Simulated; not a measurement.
# Si4Tb2Co2, r2SCAN: a self-consistent calculation at fixed positions

Program: an electronic-structure code (development build), plane waves with its own PAW datasets. The cell is disordered. It was generated, and needn't be a real material.

## Input

Lengths are in Å, energies in eV and positions fractional. Keys for the starting density, mixing and convergence are left out.

```yaml
crystal:
  lattice:
    - [5.071223, -1.4714, 0.620584]
    - [0.644719, 5.347343, 0.138324]
    - [-0.393887, -0.285257, 5.068184]
  atoms:
    - { symbol: Si, position: [0.365182, 0.576592, 0.495756] }
    - { symbol: Si, position: [0.00184, 0.308843, 0.986669] }
    - { symbol: Tb, position: [0.770088, 0.893076, 0.690731] }
    - { symbol: Tb, position: [0.23178, 0.810019, 0.055608] }
    - { symbol: Si, position: [0.624757, 0.364984, 0.709312] }
    - { symbol: Si, position: [0.95387, 0.479963, 0.417875] }
    - { symbol: Co, position: [0.654636, 0.556989, 0.127434] }
    - { symbol: Co, position: [0.2665, 0.133258, 0.516601] }
kpoints:
  mp_grid: { grid: [4, 4, 4], shift: [0.5, 0.0, 0.5] }
magnetization:
  spin_polarized: false
scf:
  occupations: { method: fermi_dirac }
  lower_state_search: standard
hamiltonian:
  pseudopotentials: { kind: paw }
  xc: r2scan
basis:
  ecutwfc: 500
```

## Result

- Free energy: -32720.5335 eV per cell, -4090.0667 eV per atom (its zero depends on the PAW datasets)
- Energy extrapolated to zero smearing: -32720.3934 eV per cell
- Valence electrons: 88
- k-points at the start of the run: 32
- Spin: not polarised

Electrons near each atom are the smooth valence density's integral over a sphere (radii in Å: Si 1.40, Tb 1.40, Co 1.39). The spheres may overlap, only waves up to 11 Å⁻¹ are summed, and the values aren't ionic charges.

| Atom | Electrons |
|---|---|
| Si 1 | 3.85 |
| Si 2 | 3.37 |
| Tb 3 | 17.00 |
| Tb 4 | 16.94 |
| Si 5 | 3.86 |
| Si 6 | 3.87 |
| Co 7 | 16.88 |
| Co 8 | 16.59 |

Long-wave Fourier components of the smooth valence density, as its integral over the cell times exp(-iG·r), in electrons:

| h k l | d, Å | Re | Im |
|---|---|---|---|
| 0 1 0 | 5.318 | 6.18 | 14.9 |
| 1 0 0 | 5.243 | -4.92 | -1.92 |
| 0 0 1 | 5.080 | 1.46 | 1.15 |
| 1 -1 0 | 4.063 | 16.7 | -14.1 |
| 1 0 1 | 3.748 | -9.66 | 9.61 |
| 0 1 -1 | 3.731 | -17.3 | 2.28 |
| 0 1 1 | 3.619 | -12.3 | 38.2 |
| 1 0 -1 | 3.557 | 6.46 | 0.38 |
| 1 1 0 | 3.473 | -0.94 | -14.9 |
| 1 -1 1 | 3.277 | -27.5 | 2.11 |
| 1 -1 -1 | 3.079 | -0.82 | -8.80 |
| 1 1 1 | 2.887 | 5.85 | -19.2 |
| 1 1 -1 | 2.848 | 41.1 | 2.81 |
| 0 2 0 | 2.659 | 2.86 | -1.70 |

This state isn't known to be the ground state.
